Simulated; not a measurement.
# O2Pt, PBE with spin-orbit coupling: a self-consistent calculation at fixed positions

Program: an electronic-structure code (development build), plane waves with its own PAW datasets. The cell matches entry 1537410 of the Crystallography Open Database, at 0.970 times its volume per atom.

## Input

Lengths are in Å, energies in eV and positions fractional. Keys for the starting density, mixing and convergence are left out.

```yaml
crystal:
  lattice:
    - [3.06813007, 0.0, 0.0]
    - [-1.53406503, 2.65707982, 0.0]
    - [0.0, 0.0, 4.11822233]
  atoms:
    - { symbol: O, position: [0.3333, 0.6667, 0.25] }
    - { symbol: O, position: [0.6667, 0.3333, 0.75] }
    - { symbol: Pt, position: [0.0, 0.0, 0.0] }
kpoints:
  mp_grid: { grid: [7, 7, 5], shift: [0.0, 0.0, 0.5] }
magnetization:
  noncollinear: true
  spin_orbit: true
scf:
  occupations: { method: fermi_dirac }
hamiltonian:
  pseudopotentials: { kind: paw_fr }
  xc: pbe
basis:
  ecutwfc: 420
```

## Result

- Free energy: -13688.8943 eV per cell, -4562.9648 eV per atom (its zero depends on the PAW datasets)
- Energy extrapolated to zero smearing: -13688.8942 eV per cell
- Valence electrons: 30
- k-points at the start of the run: 72
- Spin: spinor wavefunctions, with every site's spin moment under 0.01 μB

Electrons near each atom are the smooth valence density's integral over a sphere (radii in Å: O 0.95, Pt 1.40). The spheres may overlap, only waves up to 11 Å⁻¹ are summed, and the values aren't ionic charges.

| Atom | Electrons |
|---|---|
| O 1 | 5.63 |
| O 2 | 5.63 |
| Pt 3 | 17.38 |

Long-wave Fourier components of the smooth valence density, as its integral over the cell times exp(-iG·r), in electrons:

| h k l | d, Å | Re | Im |
|---|---|---|---|
| 0 0 1 | 4.118 | 13.2 | 0.00 |
| 0 1 0 | 2.657 | 5.47 | 0.00 |
| 1 0 0 | 2.657 | 5.47 | 0.00 |
| 1 -1 0 | 2.657 | 5.46 | 0.00 |
| 0 1 1 | 2.233 | 13.5 | 0.00 |
| 0 1 -1 | 2.233 | 1.75 | 0.00 |
| 1 0 1 | 2.233 | 1.75 | 0.00 |
| 1 0 -1 | 2.233 | 13.5 | 0.00 |
| 1 -1 1 | 2.233 | 13.5 | 0.00 |
| 1 -1 -1 | 2.233 | 1.75 | 0.00 |
| 0 0 2 | 2.059 | 0.64 | 0.00 |
| 0 1 2 | 1.628 | 6.14 | 0.00 |
| 0 1 -2 | 1.628 | 6.29 | 0.00 |
| 1 0 2 | 1.628 | 6.29 | 0.00 |

This state isn't known to be the ground state.
